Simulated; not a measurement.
# K4Si5Cs2Fe2, a composed functional: a self-consistent calculation at fixed positions

Program: an electronic-structure code (development build), plane waves with its own PAW datasets. The cell is a known structure type with other elements put in, then strained and with its atoms displaced. It was generated, and needn't be a real material.

## Input

Lengths are in Å, energies in eV and positions fractional. Keys for the starting density, mixing and convergence are left out.

```yaml
crystal:
  lattice:
    - [3.628442, 5.820022, 0.004274]
    - [3.668291, -5.844782, 0.07041]
    - [0.147831, 0.039875, -7.095737]
  atoms:
    - { symbol: K, position: [0.786595, 0.226435, 0.997917] }
    - { symbol: K, position: [0.222438, 0.775077, 0.01018] }
    - { symbol: Si, position: [0.572932, 0.857239, 0.771911] }
    - { symbol: Si, position: [0.143012, 0.422209, 0.22426] }
    - { symbol: Si, position: [0.426049, 0.138647, 0.223911] }
    - { symbol: Si, position: [0.86543, 0.576835, 0.776995] }
    - { symbol: Cs, position: [0.325199, 0.325612, 0.803418] }
    - { symbol: Cs, position: [0.672381, 0.669539, 0.190348] }
    - { symbol: Fe, position: [0.190811, 0.192778, 0.318867] }
    - { symbol: Fe, position: [0.807004, 0.810287, 0.681551] }
    - { symbol: Si, position: [0.99751, 0.997261, 0.495827] }
    - { symbol: K, position: [0.243295, 0.752314, 0.498118] }
    - { symbol: K, position: [0.756934, 0.249819, 0.500782] }
kpoints:
  mp_grid: { grid: [3, 3, 3], shift: [0.0, 0.5, 0.5] }
magnetization:
  spin_polarized: false
scf:
  occupations: { method: fermi_dirac }
  lower_state_search: "off"
hamiltonian:
  pseudopotentials: { kind: paw }
  xc: { exchange: { slater: 0.65, pbe: 0.35 }, correlation: lda }
basis:
  ecutwfc: 420
```

## Result

- Free energy: -29246.4415 eV per cell, -2249.7263 eV per atom (its zero depends on the PAW datasets)
- Energy extrapolated to zero smearing: -29246.2379 eV per cell
- Valence electrons: 106
- k-points at the start of the run: 14
- Spin: not polarised

Electrons near each atom are the smooth valence density's integral over a sphere (radii in Å: K 1.40, Si 1.40, Cs 1.40, Fe 1.40). The spheres may overlap, only waves up to 11 Å⁻¹ are summed, and the values aren't ionic charges.

| Atom | Electrons |
|---|---|
| K 1 | 8.10 |
| K 2 | 8.11 |
| Si 3 | 4.05 |
| Si 4 | 4.06 |
| Si 5 | 3.89 |
| Si 6 | 3.81 |
| Cs 7 | 6.75 |
| Cs 8 | 6.75 |
| Fe 9 | 16.95 |
| Fe 10 | 16.91 |
| Si 11 | 4.75 |
| K 12 | 8.02 |
| K 13 | 8.01 |

Long-wave Fourier components of the smooth valence density, as its integral over the cell times exp(-iG·r), in electrons:

| h k l | d, Å | Re | Im |
|---|---|---|---|
| 0 0 1 | 7.096 | -8.83 | -0.41 |
| 0 1 0 | 6.205 | 8.34 | -0.13 |
| 1 0 0 | 6.167 | 9.60 | -0.14 |
| 1 -1 0 | 5.832 | 14.1 | 0.68 |
| 1 0 1 | 4.690 | -27.4 | -0.13 |
| 0 1 1 | 4.678 | -26.7 | 0.27 |
| 0 1 -1 | 4.664 | 13.4 | -0.03 |
| 1 0 -1 | 4.621 | 14.8 | 0.18 |
| 1 -1 1 | 4.531 | -10.1 | 0.37 |
| 1 -1 -1 | 4.481 | -9.33 | -0.21 |
| 1 1 0 | 3.648 | -4.88 | -0.45 |
| 0 0 2 | 3.548 | -4.06 | -0.67 |
| 1 -2 0 | 3.441 | 1.77 | 0.37 |
| 2 -1 0 | 3.421 | 0.92 | 0.44 |

This state isn't known to be the ground state.
